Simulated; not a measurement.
# FeO3Y, PBE +U: a self-consistent calculation at fixed positions

Program: an electronic-structure code (development build), plane waves with its own PAW datasets. The cell is a known structure type with other elements put in, at an estimated volume. It was generated, and needn't be a real material.

## Input

Lengths are in Å, energies in eV and positions fractional. Keys for the starting density, mixing and convergence are left out.

```yaml
crystal:
  lattice:
    - [4.09091341, 0.0, 0.0]
    - [0.0, 4.09091341, 0.0]
    - [0.0, 0.0, 4.09091341]
  symmetry: { detect: false, time_reversal: true }
  atoms:
    - { symbol: Fe, position: [0.0, 0.0, 0.0], spin: 5.0 }
    - { symbol: O, position: [0.5, 0.0, 0.0] }
    - { symbol: O, position: [0.0, 0.5, 0.0] }
    - { symbol: O, position: [0.0, 0.0, 0.5] }
    - { symbol: "Y", position: [0.5, 0.5, 0.5] }
kpoints:
  mp_grid: { grid: [5, 5, 5], shift: [0.0, 0.0, 0.0] }
magnetization:
  spin_polarized: true
scf:
  occupations: { method: fermi_dirac, width: 0.0209 }
  lower_state_search: "off"
hamiltonian:
  pseudopotentials: { kind: paw }
  xc: pbe
  hubbard:
    projectors: all-electron-ortho-atomic
    sites: [{ l: d, u_eff: 1.61, site: 0 }]
basis:
  ecutwfc: 420
```

## Result

- Free energy: -10032.7172 eV per cell, -2006.5434 eV per atom (its zero depends on the PAW datasets)
- Energy extrapolated to zero smearing: -10032.7167 eV per cell
- Valence electrons: 45
- k-points at the start of the run: 63
- Spin: collinear
- Total spin moment of the cell: about 4.2 μB

Electrons near each atom are the smooth valence density's integral over a sphere (radii in Å: Fe 1.40, O 0.95, Y 1.40). The spheres may overlap, only waves up to 11 Å⁻¹ are summed, and the values aren't ionic charges. The spin moments are the program's own, from other spheres that don't overlap.

| Atom | Electrons | Spin moment, μB |
|---|---|---|
| Fe 1 | 15.73 | 3.50 |
| O 2 | 5.59 | 0.11 |
| O 3 | 5.59 | 0.11 |
| O 4 | 5.59 | 0.11 |
| Y 5 | 8.42 | 0.00 |

Eigenvalues of the Hubbard occupation matrices (spin up; spin down):

- Fe 1 3d: 0.93 0.93 1.00 1.00 1.00; 0.13 0.14 0.22 0.23 0.45

Long-wave Fourier components of the smooth valence density, as the integral over the cell of the density times exp(-iG·r), in electrons:

| h k l | d, Å | Re | Im |
|---|---|---|---|
| 0 0 1 | 4.091 | 11.3 | 0.00 |
| 0 1 0 | 4.091 | 11.3 | 0.00 |
| 1 0 0 | 4.091 | 11.3 | 0.00 |
| 0 1 1 | 2.893 | 11.5 | 0.00 |
| 0 1 -1 | 2.893 | 11.5 | 0.00 |
| 1 0 1 | 2.893 | 11.5 | 0.00 |
| 1 0 -1 | 2.893 | 11.5 | 0.00 |
| 1 1 0 | 2.893 | 11.5 | 0.00 |
| 1 -1 0 | 2.893 | 11.5 | 0.00 |
| 1 1 1 | 2.362 | -5.20 | 0.00 |
| 1 1 -1 | 2.362 | -5.20 | 0.00 |
| 1 -1 1 | 2.362 | -5.23 | 0.00 |
| 1 -1 -1 | 2.362 | -5.23 | 0.00 |
| 0 0 2 | 2.046 | 20.7 | 0.00 |

This state isn't known to be the ground state.
